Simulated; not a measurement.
# Rb2Ga4O8, a composed functional: a self-consistent calculation at fixed positions

Program: an electronic-structure code (development build), plane waves with its own PAW datasets. The cell is a known structure type with other elements put in, at an estimated volume. It was generated, and needn't be a real material.

## Input

Lengths are in Å, energies in eV and positions fractional. Keys for the starting density, mixing and convergence are left out.

```yaml
crystal:
  lattice:
    - [-8.980607, 0.0, 0.0]
    - [0.0, 0.0, 5.466912]
    - [0.0, 4.934883, 2.733456]
  atoms:
    - { symbol: Rb, position: [0.75, 0.9697, 0.0564] }
    - { symbol: Rb, position: [0.25, 0.0261, 0.9436] }
    - { symbol: Ga, position: [0.9476, 0.2871, 0.3452] }
    - { symbol: Ga, position: [0.0524, 0.6323, 0.6548] }
    - { symbol: Ga, position: [0.5524, 0.2871, 0.3452] }
    - { symbol: Ga, position: [0.4476, 0.6323, 0.6548] }
    - { symbol: O, position: [0.9405, 0.631, 0.3652] }
    - { symbol: O, position: [0.0595, 0.9962, 0.6348] }
    - { symbol: O, position: [0.5595, 0.631, 0.3652] }
    - { symbol: O, position: [0.4405, 0.9962, 0.6348] }
    - { symbol: O, position: [0.0, 0.3257, 0.0] }
    - { symbol: O, position: [0.5, 0.3257, 0.0] }
    - { symbol: O, position: [0.75, 0.1309, 0.3812] }
    - { symbol: O, position: [0.25, 0.5121, 0.6188] }
kpoints:
  mp_grid: { grid: [2, 4, 4], shift: [0.0, 0.0, 0.0] }
magnetization:
  spin_polarized: false
scf:
  occupations: { method: gaussian, width: 0.1047 }
  lower_state_search: "off"
hamiltonian:
  pseudopotentials: { kind: paw }
  xc: { exchange: r2scan, correlation: pbesol }
basis:
  ecutwfc: 500
```

## Result

- Free energy: -26310.3871 eV per cell, -1879.3134 eV per atom (its zero depends on the PAW datasets)
- Energy extrapolated to zero smearing: -26310.3302 eV per cell
- Valence electrons: 118
- k-points at the start of the run: 14
- Spin: not polarised

Electrons near each atom are the smooth valence density's integral over a sphere (radii in Å: Rb 1.40, Ga 1.40, O 0.95). The spheres may overlap, only waves up to 11 Å⁻¹ are summed, and the values aren't ionic charges.

| Atom | Electrons |
|---|---|
| Rb 1 | 7.57 |
| Rb 2 | 7.57 |
| Ga 3 | 12.64 |
| Ga 4 | 12.64 |
| Ga 5 | 12.64 |
| Ga 6 | 12.64 |
| O 7 | 5.64 |
| O 8 | 5.64 |
| O 9 | 5.64 |
| O 10 | 5.64 |
| O 11 | 5.64 |
| O 12 | 5.64 |
| O 13 | 5.64 |
| O 14 | 5.64 |

Long-wave Fourier components of the smooth valence density, as its integral over the cell times exp(-iG·r), in electrons:

| h k l | d, Å | Re | Im |
|---|---|---|---|
| 0 0 1 | 4.935 | -23.9 | 0.00 |
| 0 1 0 | 4.782 | -9.98 | -9.93 |
| 0 1 1 | 4.782 | -9.98 | -9.93 |
| 2 0 0 | 4.490 | 37.0 | 0.00 |
| 1 0 1 | 4.325 | 28.4 | 0.00 |
| 1 0 -1 | 4.325 | -28.4 | 0.00 |
| 1 1 0 | 4.221 | 10.9 | 5.28 |
| 1 1 1 | 4.221 | -10.9 | -5.28 |
| 1 -1 0 | 4.221 | -10.9 | 5.28 |
| 1 -1 -1 | 4.221 | 10.9 | -5.28 |
| 2 0 1 | 3.321 | -18.2 | 0.00 |
| 2 0 -1 | 3.321 | -18.2 | 0.00 |
| 2 1 0 | 3.273 | -23.2 | -3.58 |
| 2 1 1 | 3.273 | -23.2 | -3.58 |

This state isn't known to be the ground state.
